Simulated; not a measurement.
# Sn2Co2S8Cr4, PBE +U: a self-consistent calculation at fixed positions

Program: an electronic-structure code (development build), plane waves with its own PAW datasets. The cell is a known structure type with other elements put in, at an estimated volume. It was generated, and needn't be a real material.

## Input

Lengths are in Å, energies in eV and positions fractional. Keys for the starting density, mixing and convergence are left out.

```yaml
crystal:
  lattice:
    - [0.0, 10.80017607, 0.0]
    - [5.40008804, 0.0, 0.0]
    - [2.70004402, 2.70004402, -5.39898652]
  atoms:
    - { symbol: Sn, position: [0.25, 0.5, 0.0] }
    - { symbol: Sn, position: [0.75, 0.5, 0.0] }
    - { symbol: Co, position: [0.0, 0.0, 0.0], spin: 3.0 }
    - { symbol: Co, position: [0.5, 0.0, 0.0], spin: 3.0 }
    - { symbol: S, position: [0.18765, 0.3753, 0.7336] }
    - { symbol: S, position: [0.68765, 0.3753, 0.7336] }
    - { symbol: S, position: [0.31235, 0.1089, 0.2664] }
    - { symbol: S, position: [0.81235, 0.1089, 0.2664] }
    - { symbol: S, position: [0.44555, 0.8911, 0.7336] }
    - { symbol: S, position: [0.94555, 0.8911, 0.7336] }
    - { symbol: S, position: [0.05445, 0.6247, 0.2664] }
    - { symbol: S, position: [0.55445, 0.6247, 0.2664] }
    - { symbol: Cr, position: [0.375, 0.25, 0.5], spin: 3.0 }
    - { symbol: Cr, position: [0.875, 0.25, 0.5], spin: 3.0 }
    - { symbol: Cr, position: [0.125, 0.75, 0.5], spin: 3.0 }
    - { symbol: Cr, position: [0.625, 0.75, 0.5], spin: 3.0 }
kpoints:
  mp_grid: { grid: [2, 4, 4], shift: [0.0, 0.0, 0.5] }
magnetization:
  spin_polarized: true
  magnetic_field: -19.48
scf:
  occupations: { method: gaussian, width: 0.2042 }
hamiltonian:
  pseudopotentials: { kind: paw }
  xc: pbe
  hubbard:
    projectors: all-electron-ortho-atomic
    sites:
      - { species: Co, l: d, u_eff: 3.48 }
      - { species: Cr, l: d, u_eff: 5.24 }
basis:
  ecutwfc: 420
```

## Result

- Free energy: -43019.1362 eV per cell, -2688.6960 eV per atom (its zero depends on the PAW datasets)
- Energy extrapolated to zero smearing: -43019.0714 eV per cell
- Valence electrons: 166
- k-points at the start of the run: 16 (the crystal's symmetry wasn't imposed)
- Spin: collinear
- Total spin moment of the cell: about -22.0 μB

Electrons near each atom are the smooth valence density's integral over a sphere (radii in Å: Sn 1.40, Co 1.39, S 1.32, Cr 1.40). The spheres may overlap, only waves up to 11 Å⁻¹ are summed, and the values aren't ionic charges. The spin moments are the program's own, from other spheres that don't overlap.

| Atom | Electrons | Spin moment, μB |
|---|---|---|
| Sn 1 | 12.36 | -0.07 |
| Sn 2 | 12.36 | -0.07 |
| Co 3 | 16.53 | -1.81 |
| Co 4 | 16.53 | -1.81 |
| S 5 | 5.58 | 0.05 |
| S 6 | 5.58 | 0.05 |
| S 7 | 5.58 | 0.05 |
| S 8 | 5.58 | 0.05 |
| S 9 | 5.58 | 0.05 |
| S 10 | 5.58 | 0.05 |
| S 11 | 5.58 | 0.05 |
| S 12 | 5.58 | 0.05 |
| Cr 13 | 13.58 | -3.54 |
| Cr 14 | 13.58 | -3.54 |
| Cr 15 | 13.58 | -3.54 |
| Cr 16 | 13.58 | -3.54 |

Long-wave Fourier components of the smooth valence density, as its integral over the cell times exp(-iG·r), in electrons:

| h k l | d, Å | Re | Im |
|---|---|---|---|
| 0 0 1 | 5.399 | 0.98 | 0.00 |
| 0 1 0 | 4.830 | 9.28 | 0.00 |
| 0 1 1 | 4.830 | 9.30 | 0.00 |
| 2 0 1 | 4.830 | 9.29 | 0.08 |
| 2 0 0 | 4.830 | 9.29 | 0.08 |
| 2 1 1 | 3.818 | 4.01 | 0.08 |
| 2 -1 0 | 3.818 | 4.01 | 0.08 |
| 2 1 2 | 3.118 | 81.1 | -22.4 |
| 2 -1 1 | 3.118 | 81.0 | 22.5 |
| 2 1 0 | 3.118 | 81.0 | 22.5 |
| 2 -1 -1 | 3.118 | 81.1 | -22.4 |
| 0 1 2 | 2.995 | 8.36 | 0.00 |
| 0 1 -1 | 2.995 | 8.25 | 0.00 |
| 2 0 2 | 2.995 | 8.31 | 0.05 |

A later search on this cell and these settings reached a state 41 meV per atom lower, so the state above isn't the ground state.
